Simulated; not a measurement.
# S4Ba4Rh2, r2SCAN: a self-consistent calculation at fixed positions

Program: an electronic-structure code (development build), plane waves with its own PAW datasets. The cell is a slab in vacuum. It was generated, and needn't be a real material.

## Input

Lengths are in Å, energies in eV and positions fractional. Keys for the starting density, mixing and convergence are left out.

```yaml
crystal:
  lattice:
    - [6.240291, 0.0, 0.0]
    - [0.089942, 7.138724, 0.0]
    - [0.0, 0.0, 18.613849]
  atoms:
    - { symbol: S, position: [0.736459, 0.909261, 0.108772] }
    - { symbol: S, position: [0.757896, 0.555581, 0.237962] }
    - { symbol: S, position: [0.224361, 0.919812, 0.257021] }
    - { symbol: S, position: [0.243469, 0.513547, 0.106947] }
    - { symbol: Ba, position: [0.724363, 0.092889, 0.266504] }
    - { symbol: Ba, position: [0.754083, 0.413646, 0.073442] }
    - { symbol: Ba, position: [0.271564, 0.095365, 0.082393] }
    - { symbol: Ba, position: [0.267388, 0.352751, 0.279152] }
    - { symbol: Rh, position: [0.012419, 0.751815, 0.172757] }
    - { symbol: Rh, position: [0.491189, 0.716905, 0.17219] }
kpoints:
  mp_grid: { grid: [3, 3, 1], shift: [0.5, 0.5, 0.0] }
magnetization:
  spin_polarized: false
scf:
  occupations: { method: fermi_dirac }
  lower_state_search: "off"
hamiltonian:
  pseudopotentials: { kind: paw }
  xc: r2scan
basis:
  ecutwfc: 500
```

## Result

- Free energy: -40320.6850 eV per cell, -4032.0685 eV per atom (its zero depends on the PAW datasets)
- Energy extrapolated to zero smearing: -40320.5211 eV per cell
- Valence electrons: 98
- k-points at the start of the run: 5
- Spin: not polarised

Electrons near each atom are the smooth valence density's integral over a sphere (radii in Å: S 1.32, Ba 1.40, Rh 1.40). The spheres may overlap, only waves up to 11 Å⁻¹ are summed, and the values aren't ionic charges.

| Atom | Electrons |
|---|---|
| S 1 | 5.39 |
| S 2 | 5.35 |
| S 3 | 5.30 |
| S 4 | 5.35 |
| Ba 5 | 7.37 |
| Ba 6 | 7.36 |
| Ba 7 | 7.37 |
| Ba 8 | 7.36 |
| Rh 9 | 16.30 |
| Rh 10 | 16.29 |

Long-wave Fourier components of the smooth valence density, as its integral over the cell times exp(-iG·r), in electrons:

| h k l | d, Å | Re | Im |
|---|---|---|---|
| 0 0 1 | 18.614 | 39.4 | -77.1 |
| 0 0 2 | 9.307 | -34.0 | -47.8 |
| 0 1 0 | 7.139 | -2.57 | 19.7 |
| 0 1 1 | 6.665 | 16.4 | 12.4 |
| 0 1 -1 | 6.665 | -22.1 | 9.69 |
| 1 0 0 | 6.240 | -1.95 | -2.00 |
| 0 0 3 | 6.205 | -27.7 | 2.85 |
| 1 0 1 | 5.916 | -2.69 | 1.78 |
| 1 0 -1 | 5.916 | 1.28 | -1.00 |
| 0 1 2 | 5.664 | 22.7 | -11.2 |
| 0 1 -2 | 5.664 | -24.4 | -18.6 |
| 1 0 2 | 5.183 | 0.44 | 1.88 |
| 1 0 -2 | 5.183 | 0.12 | 0.78 |
| 1 1 0 | 4.728 | 0.43 | 0.63 |

This state isn't known to be the ground state.
